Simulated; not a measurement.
# Pt3S4Cs2, r2SCAN: a self-consistent calculation at fixed positions

Program: an electronic-structure code (development build), plane waves with its own PAW datasets. The cell is strained, with displaced atoms. It was generated, and needn't be a real material.

## Input

Lengths are in Å, energies in eV and positions fractional. Keys for the starting density, mixing and convergence are left out.

```yaml
crystal:
  lattice:
    - [-5.587135, -0.044186, 3.234792]
    - [5.480969, -0.042446, 3.054359]
    - [-0.051993, 7.105273, 3.052384]
  atoms:
    - { symbol: Pt, position: [0.006496, 0.011769, 0.997826] }
    - { symbol: S, position: [0.72479, 0.036028, 0.225036] }
    - { symbol: S, position: [0.269373, 0.941527, 0.766337] }
    - { symbol: S, position: [0.926818, 0.277, 0.777479] }
    - { symbol: S, position: [0.059673, 0.715439, 0.220231] }
    - { symbol: Pt, position: [0.01022, 0.507962, 0.99124] }
    - { symbol: Pt, position: [0.486201, 0.993075, 0.001793] }
    - { symbol: Cs, position: [0.640926, 0.65433, 0.685559] }
    - { symbol: Cs, position: [0.34842, 0.333615, 0.321729] }
kpoints:
  mp_grid: { grid: [4, 4, 3], shift: [0.0, 0.5, 0.0] }
magnetization:
  spin_polarized: false
scf:
  occupations: { method: fermi_dirac, width: 0.0915 }
  lower_state_search: "off"
hamiltonian:
  pseudopotentials: { kind: paw }
  xc: r2scan
basis:
  ecutwfc: 500
```

## Result

- Free energy: -52612.7656 eV per cell, -5845.8628 eV per atom (its zero depends on the PAW datasets)
- Energy extrapolated to zero smearing: -52612.7651 eV per cell
- Valence electrons: 96
- k-points at the start of the run: 24
- Spin: not polarised

Electrons near each atom are the smooth valence density's integral over a sphere (radii in Å: Pt 1.40, S 1.32, Cs 1.40). The spheres may overlap, only waves up to 11 Å⁻¹ are summed, and the values aren't ionic charges.

| Atom | Electrons |
|---|---|
| Pt 1 | 17.00 |
| S 2 | 5.35 |
| S 3 | 5.37 |
| S 4 | 5.40 |
| S 5 | 5.42 |
| Pt 6 | 17.08 |
| Pt 7 | 16.99 |
| Cs 8 | 6.68 |
| Cs 9 | 6.68 |

Long-wave Fourier components of the smooth valence density, as the integral over the cell of the density times exp(-iG·r), in electrons:

| h k l | d, Å | Re | Im |
|---|---|---|---|
| 0 0 1 | 7.147 | 46.4 | 1.12 |
| 1 -1 0 | 5.532 | -12.4 | 0.13 |
| 1 0 0 | 5.210 | 14.9 | -2.80 |
| 1 0 1 | 5.129 | 16.0 | -1.44 |
| 0 1 0 | 5.081 | 15.5 | 0.62 |
| 0 1 1 | 5.004 | 15.3 | -0.48 |
| 1 -1 1 | 4.375 | -19.4 | -0.59 |
| 1 -1 -1 | 4.374 | -19.2 | 1.08 |
| 1 0 -1 | 3.656 | 17.6 | -2.81 |
| 0 1 -1 | 3.611 | 16.5 | 1.41 |
| 0 0 2 | 3.573 | 19.4 | 1.24 |
| 1 0 2 | 3.572 | 16.3 | -0.70 |
| 0 1 2 | 3.529 | 17.0 | -1.83 |
| 2 -1 0 | 3.158 | -2.41 | 1.99 |

This state isn't known to be the ground state.
